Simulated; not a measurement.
# GaBaGeH, r2SCAN: a self-consistent calculation at fixed positions

Program: an electronic-structure code (development build), plane waves with its own PAW datasets. The cell matches entry 4124024 of the Crystallography Open Database, at 1.017 times its volume per atom.

## Input

Lengths are in Å, energies in eV and positions fractional. Keys for the starting density, mixing and convergence are left out.

```yaml
crystal:
  lattice:
    - [2.200432, 3.811256, 0.0]
    - [-2.200432, 3.811256, 0.0]
    - [0.0, 0.0, 5.298878]
  atoms:
    - { symbol: Ga, position: [0.6667, 0.6666, 0.5506] }
    - { symbol: Ba, position: [0.0, 0.0, 0.0] }
    - { symbol: Ge, position: [0.3333, 0.3334, 0.4463] }
    - { symbol: H, position: [0.6667, 0.6666, 0.883] }
kpoints:
  mp_grid: { grid: [5, 5, 4], shift: [0.0, 0.0, 0.0] }
magnetization:
  spin_polarized: false
scf:
  occupations: { method: gaussian, width: 0.021 }
  lower_state_search: "off"
hamiltonian:
  pseudopotentials: { kind: paw }
  xc: r2scan
basis:
  ecutwfc: 500
```

## Result

- Free energy: -14075.9768 eV per cell, -3518.9942 eV per atom (its zero depends on the PAW datasets)
- Energy extrapolated to zero smearing: -14075.9768 eV per cell
- Valence electrons: 38
- k-points at the start of the run: 33
- Spin: not polarised

Electrons near each atom are the smooth valence density's integral over a sphere (radii in Å: Ga 1.40, Ba 1.40, Ge 1.40, H 0.66). The spheres may overlap, only waves up to 11 Å⁻¹ are summed, and the values aren't ionic charges.

| Atom | Electrons |
|---|---|
| Ga 1 | 12.08 |
| Ba 2 | 7.34 |
| Ge 3 | 12.96 |
| H 4 | 0.69 |

Long-wave Fourier components of the smooth valence density, as its integral over the cell times exp(-iG·r), in electrons:

| h k l | d, Å | Re | Im |
|---|---|---|---|
| 0 0 1 | 5.299 | -14.9 | 0.08 |
| 0 1 0 | 3.811 | -6.18 | -0.02 |
| 1 0 0 | 3.811 | -6.17 | -0.02 |
| 1 1 0 | 3.811 | -6.17 | 0.02 |
| 0 1 1 | 3.094 | 6.56 | 0.92 |
| 0 1 -1 | 3.094 | 18.2 | 1.00 |
| 1 0 1 | 3.094 | 6.54 | 0.92 |
| 1 0 -1 | 3.094 | 18.2 | 1.00 |
| 1 1 1 | 3.094 | 18.2 | -1.00 |
| 1 1 -1 | 3.094 | 6.54 | -0.92 |
| 0 0 2 | 2.649 | 16.4 | 1.23 |
| 1 2 0 | 2.200 | 17.3 | 0.00 |
| 1 -1 0 | 2.200 | 17.3 | 0.00 |
| 2 1 0 | 2.200 | 17.3 | 0.00 |

This state isn't known to be the ground state.
